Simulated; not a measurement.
# IrCe2In8Ga, a composed functional: a self-consistent calculation at fixed positions

Program: an electronic-structure code (development build), plane waves with its own PAW datasets. The cell is a crystal's, with a point defect. It was generated, and needn't be a real material.

## Input

Lengths are in Å, energies in eV and positions fractional. Keys for the starting density, mixing and convergence are left out.

```yaml
crystal:
  lattice:
    - [4.716694, -0.101143, 0.066622]
    - [-0.101143, 4.945975, 0.032145]
    - [0.173936, 0.083923, 12.454518]
  atoms:
    - { symbol: Ir, position: [0.995787, 0.995443, 0.504369] }
    - { symbol: Ce, position: [0.990927, 0.002325, 0.809492] }
    - { symbol: Ce, position: [0.008738, 0.002461, 0.192535] }
    - { symbol: In, position: [0.498416, 0.003241, 0.999314] }
    - { symbol: In, position: [0.01317, 0.496632, 0.996828] }
    - { symbol: In, position: [0.00025, 0.494199, 0.616772] }
    - { symbol: In, position: [0.493228, 0.00073, 0.617375] }
    - { symbol: In, position: [0.016497, 0.509222, 0.382552] }
    - { symbol: In, position: [0.498219, 0.984371, 0.384945] }
    - { symbol: In, position: [0.524833, 0.493221, 0.809575] }
    - { symbol: In, position: [0.493713, 0.508471, 0.196667] }
    - { symbol: Ga, position: [0.388652, 0.500844, 0.496594] }
kpoints:
  mp_grid: { grid: [4, 4, 2], shift: [0.5, 0.5, 0.5] }
magnetization:
  spin_polarized: false
scf:
  occupations: { method: fermi_dirac }
  lower_state_search: standard
hamiltonian:
  pseudopotentials: { kind: paw }
  xc: { exchange: r2scan, correlation: pbesol }
basis:
  ecutwfc: 500
```

## Result

- Free energy: -73925.3110 eV per cell, -6160.4426 eV per atom (its zero depends on the PAW datasets)
- Energy extrapolated to zero smearing: -73925.0908 eV per cell
- Valence electrons: 158
- k-points at the start of the run: 16
- Spin: not polarised

Electrons near each atom are the smooth valence density's integral over a sphere (radii in Å: Ir 1.40, Ce 1.40, In 1.40, Ga 1.40). The spheres may overlap, only waves up to 11 Å⁻¹ are summed, and the values aren't ionic charges.

| Atom | Electrons |
|---|---|
| Ir 1 | 16.01 |
| Ce 2 | 9.28 |
| Ce 3 | 9.27 |
| In 4 | 11.42 |
| In 5 | 11.40 |
| In 6 | 11.64 |
| In 7 | 11.55 |
| In 8 | 11.66 |
| In 9 | 11.56 |
| In 10 | 11.41 |
| In 11 | 11.40 |
| Ga 12 | 12.43 |

Long-wave Fourier components of the smooth valence density, as its integral over the cell times exp(-iG·r), in electrons:

| h k l | d, Å | Re | Im |
|---|---|---|---|
| 0 0 1 | 12.450 | -24.5 | 0.36 |
| 0 0 2 | 6.225 | 23.0 | 1.03 |
| 0 1 0 | 4.942 | -1.74 | 1.08 |
| 1 0 0 | 4.712 | 0.51 | -8.04 |
| 0 1 1 | 4.616 | -1.87 | -1.08 |
| 0 1 -1 | 4.572 | -6.28 | -2.50 |
| 1 0 1 | 4.449 | -9.61 | 8.08 |
| 1 0 -1 | 4.366 | -3.22 | 6.43 |
| 0 0 3 | 4.150 | -10.9 | 2.12 |
| 0 1 2 | 3.898 | 5.42 | -1.70 |
| 0 1 -2 | 3.844 | 7.79 | 2.10 |
| 1 0 2 | 3.810 | 7.80 | -9.06 |
| 1 0 -2 | 3.707 | 9.18 | -6.79 |
| 1 -1 0 | 3.485 | -4.09 | 7.34 |

This state isn't known to be the ground state.
